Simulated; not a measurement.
# Hf4Si4Pd4, r2SCAN: a self-consistent calculation at fixed positions

Program: an electronic-structure code (development build), plane waves with its own PAW datasets. The cell is strained, with displaced atoms. It was generated, and needn't be a real material.

## Input

Lengths are in Å, energies in eV and positions fractional. Keys for the starting density, mixing and convergence are left out.

```yaml
crystal:
  lattice:
    - [6.52606, 0.022065, 0.026782]
    - [0.013011, 3.865696, -0.023267]
    - [0.030838, -0.045435, 7.460988]
  atoms:
    - { symbol: Hf, position: [0.034516, 0.265506, 0.198808] }
    - { symbol: Hf, position: [0.472348, 0.750459, 0.676355] }
    - { symbol: Hf, position: [0.537749, 0.270951, 0.348676] }
    - { symbol: Hf, position: [0.983826, 0.73098, 0.823215] }
    - { symbol: Si, position: [0.77767, 0.250177, 0.639592] }
    - { symbol: Si, position: [0.721525, 0.760269, 0.145736] }
    - { symbol: Si, position: [0.265469, 0.262251, 0.876293] }
    - { symbol: Si, position: [0.228396, 0.800238, 0.387466] }
    - { symbol: Pd, position: [0.155531, 0.250776, 0.554206] }
    - { symbol: Pd, position: [0.31639, 0.733153, 0.060497] }
    - { symbol: Pd, position: [0.62364, 0.24708, 0.933273] }
    - { symbol: Pd, position: [0.84823, 0.714523, 0.435186] }
kpoints:
  mp_grid: { grid: [3, 5, 3], shift: [0.5, 0.0, 0.0] }
magnetization:
  spin_polarized: false
scf:
  occupations: { method: fermi_dirac }
  lower_state_search: "off"
hamiltonian:
  pseudopotentials: { kind: paw }
  xc: r2scan
basis:
  ecutwfc: 500
```

## Result

- Free energy: -93441.3815 eV per cell, -7786.7818 eV per atom (its zero depends on the PAW datasets)
- Energy extrapolated to zero smearing: -93441.3234 eV per cell
- Valence electrons: 192
- k-points at the start of the run: 23
- Spin: not polarised

Electrons near each atom are the smooth valence density's integral over a sphere (radii in Å: Hf 1.40, Si 1.40, Pd 1.40). The spheres may overlap, only waves up to 11 Å⁻¹ are summed, and the values aren't ionic charges.

| Atom | Electrons |
|---|---|
| Hf 1 | 24.05 |
| Hf 2 | 24.05 |
| Hf 3 | 24.07 |
| Hf 4 | 24.02 |
| Si 5 | 3.92 |
| Si 6 | 3.74 |
| Si 7 | 4.05 |
| Si 8 | 4.14 |
| Pd 9 | 17.86 |
| Pd 10 | 17.71 |
| Pd 11 | 17.62 |
| Pd 12 | 17.80 |

Long-wave Fourier components of the smooth valence density, as the integral over the cell of the density times exp(-iG·r), in electrons:

| h k l | d, Å | Re | Im |
|---|---|---|---|
| 0 0 1 | 7.460 | -6.98 | 0.34 |
| 1 0 0 | 6.526 | 0.73 | -4.96 |
| 1 0 1 | 4.932 | 6.97 | -9.69 |
| 1 0 -1 | 4.892 | 5.09 | 0.77 |
| 0 1 0 | 3.865 | -10.7 | -0.38 |
| 0 0 2 | 3.730 | -7.88 | 8.93 |
| 0 1 -1 | 3.449 | 44.1 | 2.27 |
| 0 1 1 | 3.415 | -41.8 | 8.29 |
| 1 1 0 | 3.336 | -1.39 | 2.17 |
| 1 -1 0 | 3.316 | -4.36 | -5.21 |
| 2 0 0 | 3.263 | 45.9 | -9.35 |
| 1 0 2 | 3.250 | -41.0 | -2.63 |
| 1 0 -2 | 3.227 | 25.1 | -0.91 |
| 1 1 -1 | 3.052 | 29.1 | 7.80 |

This state isn't known to be the ground state.
